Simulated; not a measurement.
# Ga4H2Er, PBE: a self-consistent calculation at fixed positions

Program: an electronic-structure code (development build), plane waves with its own PAW datasets. The cell is a known structure type with other elements put in, then strained and with its atoms displaced. It was generated, and needn't be a real material.

## Input

Lengths are in Å, energies in eV and positions fractional. Keys for the starting density, mixing and convergence are left out.

```yaml
crystal:
  lattice:
    - [-0.00224, -0.016806, 5.350873]
    - [3.285573, -3.319119, 2.684365]
    - [3.245847, 3.277152, -2.687111]
  atoms:
    - { symbol: Ga, position: [0.320669, 0.988811, 0.596753] }
    - { symbol: Ga, position: [0.31559, 0.407752, 0.011177] }
    - { symbol: Ga, position: [0.7003, 0.999226, 0.396601] }
    - { symbol: Ga, position: [0.683207, 0.607016, 0.99783] }
    - { symbol: H, position: [0.75126, 0.501019, 0.505478] }
    - { symbol: H, position: [0.258416, 0.491182, 0.507418] }
    - { symbol: Er, position: [0.978637, 0.005822, 0.992681] }
kpoints:
  mp_grid: { grid: [4, 4, 4], shift: [0.5, 0.0, 0.0] }
magnetization:
  spin_polarized: false
scf:
  occupations: { method: fermi_dirac }
  lower_state_search: "off"
hamiltonian:
  pseudopotentials: { kind: paw }
  xc: pbe
basis:
  ecutwfc: 420
```

## Result

- Free energy: -27247.2716 eV per cell, -3892.4674 eV per atom (its zero depends on the PAW datasets)
- Energy extrapolated to zero smearing: -27246.9791 eV per cell
- Valence electrons: 76
- k-points at the start of the run: 32
- Spin: not polarised

Electrons near each atom are the smooth valence density's integral over a sphere (radii in Å: Ga 1.40, H 0.66, Er 1.40). The spheres may overlap, only waves up to 11 Å⁻¹ are summed, and the values aren't ionic charges.

| Atom | Electrons |
|---|---|
| Ga 1 | 12.01 |
| Ga 2 | 12.01 |
| Ga 3 | 12.06 |
| Ga 4 | 12.05 |
| H 5 | 0.49 |
| H 6 | 0.49 |
| Er 7 | 20.14 |

Long-wave Fourier components of the smooth valence density, as its integral over the cell times exp(-iG·r), in electrons:

| h k l | d, Å | Re | Im |
|---|---|---|---|
| 0 1 0 | 4.665 | 20.4 | 0.95 |
| 0 0 1 | 4.606 | 20.3 | -0.10 |
| 1 1 -1 | 4.164 | 6.17 | 1.28 |
| 1 0 -1 | 4.141 | 4.33 | 1.74 |
| 1 0 0 | 4.138 | 0.80 | 2.81 |
| 1 1 0 | 4.137 | 5.65 | 2.09 |
| 0 1 -1 | 3.289 | -13.2 | -1.14 |
| 0 1 1 | 3.265 | -14.7 | 0.40 |
| 2 1 -1 | 2.675 | 45.5 | 0.38 |
| 1 2 -1 | 2.591 | 20.6 | -0.51 |
| 1 -1 0 | 2.580 | 20.6 | 3.62 |
| 1 2 0 | 2.579 | 20.2 | -0.33 |
| 1 -1 -1 | 2.575 | 23.2 | 3.16 |
| 1 1 -2 | 2.572 | 21.2 | -0.90 |

This state isn't known to be the ground state.
